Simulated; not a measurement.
# Si4Yb4Ir3Os, PBE: a self-consistent calculation at fixed positions

Program: an electronic-structure code (development build), plane waves with its own PAW datasets. The cell is a crystal's, with a point defect. It was generated, and needn't be a real material.

## Input

Lengths are in Å, energies in eV and positions fractional. Keys for the starting density, mixing and convergence are left out.

```yaml
crystal:
  lattice:
    - [6.503587, 0.031482, 0.026909]
    - [0.019543, 4.061376, -0.021104]
    - [0.029958, -0.03785, 7.266561]
  atoms:
    - { symbol: Si, position: [0.201667, 0.247125, 0.121162] }
    - { symbol: Si, position: [0.301164, 0.752076, 0.619236] }
    - { symbol: Si, position: [0.717255, 0.24942, 0.381682] }
    - { symbol: Si, position: [0.79864, 0.727282, 0.877207] }
    - { symbol: Yb, position: [0.974229, 0.254867, 0.702254] }
    - { symbol: Yb, position: [0.52563, 0.745155, 0.191542] }
    - { symbol: Yb, position: [0.482665, 0.270647, 0.827992] }
    - { symbol: Yb, position: [0.007546, 0.733524, 0.300456] }
    - { symbol: Ir, position: [0.354208, 0.234482, 0.446819] }
    - { symbol: Os, position: [0.168883, 0.736595, 0.943229] }
    - { symbol: Ir, position: [0.859794, 0.247013, 0.04089] }
    - { symbol: Ir, position: [0.664541, 0.742359, 0.562002] }
kpoints:
  mp_grid: { grid: [3, 5, 3], shift: [0.0, 0.5, 0.5] }
magnetization:
  spin_polarized: false
scf:
  occupations: { method: fermi_dirac }
  lower_state_search: "off"
hamiltonian:
  pseudopotentials: { kind: paw }
  xc: pbe
basis:
  ecutwfc: 420
```

## Result

- Free energy: -104921.1236 eV per cell, -8743.4270 eV per atom (its zero depends on the PAW datasets)
- Energy extrapolated to zero smearing: -104920.8417 eV per cell
- Valence electrons: 179
- k-points at the start of the run: 23
- Spin: not polarised

Electrons near each atom are the smooth valence density's integral over a sphere (radii in Å: Si 1.40, Yb 1.40, Ir 1.40, Os 1.40). The spheres may overlap, only waves up to 11 Å⁻¹ are summed, and the values aren't ionic charges.

| Atom | Electrons |
|---|---|
| Si 1 | 4.15 |
| Si 2 | 3.99 |
| Si 3 | 3.95 |
| Si 4 | 4.16 |
| Yb 5 | 22.46 |
| Yb 6 | 22.33 |
| Yb 7 | 22.35 |
| Yb 8 | 22.37 |
| Ir 9 | 16.26 |
| Os 10 | 15.22 |
| Ir 11 | 16.47 |
| Ir 12 | 16.33 |

Long-wave Fourier components of the smooth valence density, as its integral over the cell times exp(-iG·r), in electrons:

| h k l | d, Å | Re | Im |
|---|---|---|---|
| 0 0 1 | 7.266 | 4.47 | 0.97 |
| 1 0 0 | 6.503 | -0.06 | 4.00 |
| 1 0 1 | 4.866 | 1.20 | -0.86 |
| 1 0 -1 | 4.826 | 2.31 | -2.09 |
| 0 1 0 | 4.061 | -5.99 | -0.91 |
| 0 0 2 | 3.633 | -17.1 | 3.81 |
| 0 1 -1 | 3.561 | -49.5 | -1.81 |
| 0 1 1 | 3.529 | 45.6 | -4.68 |
| 1 1 0 | 3.460 | -2.19 | -1.67 |
| 1 -1 0 | 3.430 | 1.56 | 0.63 |
| 2 0 0 | 3.252 | 46.8 | 5.54 |
| 1 0 2 | 3.183 | 16.4 | -4.51 |
| 1 0 -2 | 3.160 | -26.6 | 0.44 |
| 1 1 -1 | 3.129 | 25.2 | -5.14 |

This state isn't known to be the ground state.
